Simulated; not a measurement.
# RbVO3, HSE06: a self-consistent calculation at fixed positions

Program: an electronic-structure code (development build), plane waves with its own PAW datasets. The cell is a known structure type with other elements put in, at an estimated volume. It was generated, and needn't be a real material.

## Input

Lengths are in Å, energies in eV and positions fractional. Keys for the starting density, mixing and convergence are left out.

```yaml
crystal:
  lattice:
    - [-3.971574, 0.0, 0.0]
    - [0.0, -2.896602, 2.917318]
    - [0.0, 2.896602, 2.917318]
  atoms:
    - { symbol: Rb, position: [0.0, 0.0, 0.0] }
    - { symbol: V, position: [0.5, 0.5206, 0.5206] }
    - { symbol: O, position: [0.0, 0.4644, 0.4644] }
    - { symbol: O, position: [0.5, 0.9632, 0.4906] }
    - { symbol: O, position: [0.5, 0.4906, 0.9632] }
kpoints:
  mp_grid: { grid: [3, 3, 3], shift: [0, 0, 0] }
magnetization:
  spin_polarized: false
scf:
  occupations: { method: fermi_dirac }
hamiltonian:
  pseudopotentials: { kind: paw }
  xc: hse06
basis:
  ecutwfc: 420
```

## Result

The hybrid ran on the mesh above. Its free energy and density were then corrected to a 5×5×5 mesh, by adding the change that a PBE run showed between the two meshes.

- Free energy: -7884.3353 eV per cell, -1576.8671 eV per atom (its zero depends on the PAW datasets)
- Valence electrons: 40
- k-points at the start of the run: 8
- Spin: not polarised

Electrons near each atom are the smooth valence density's integral over a sphere (radii in Å: Rb 1.40, V 1.40, O 0.95). The spheres may overlap, only waves up to 11 Å⁻¹ are summed, and the values aren't ionic charges.

| Atom | Electrons |
|---|---|
| Rb 1 | 7.56 |
| V 2 | 12.78 |
| O 3 | 5.63 |
| O 4 | 5.62 |
| O 5 | 5.62 |

Long-wave Fourier components of the smooth valence density, as the integral over the cell of the density times exp(-iG·r), in electrons:

| h k l | d, Å | Re | Im |
|---|---|---|---|
| 0 0 1 | 4.111 | -8.97 | 1.04 |
| 0 1 0 | 4.111 | -8.97 | 1.04 |
| 1 0 0 | 3.972 | -8.90 | 0.00 |
| 0 1 1 | 2.917 | 7.19 | -2.76 |
| 0 1 -1 | 2.897 | 7.56 | 0.00 |
| 1 0 1 | 2.856 | 7.43 | -2.78 |
| 1 0 -1 | 2.856 | 7.43 | 2.78 |
| 1 1 0 | 2.856 | 7.43 | -2.78 |
| 1 -1 0 | 2.856 | 7.43 | 2.78 |
| 1 1 1 | 2.351 | 6.69 | 5.49 |
| 1 -1 -1 | 2.351 | 6.69 | -5.49 |
| 1 1 -1 | 2.340 | 7.00 | 0.00 |
| 1 -1 1 | 2.340 | 7.00 | 0.00 |
| 0 0 2 | 2.055 | 16.2 | 1.66 |

This state isn't known to be the ground state.
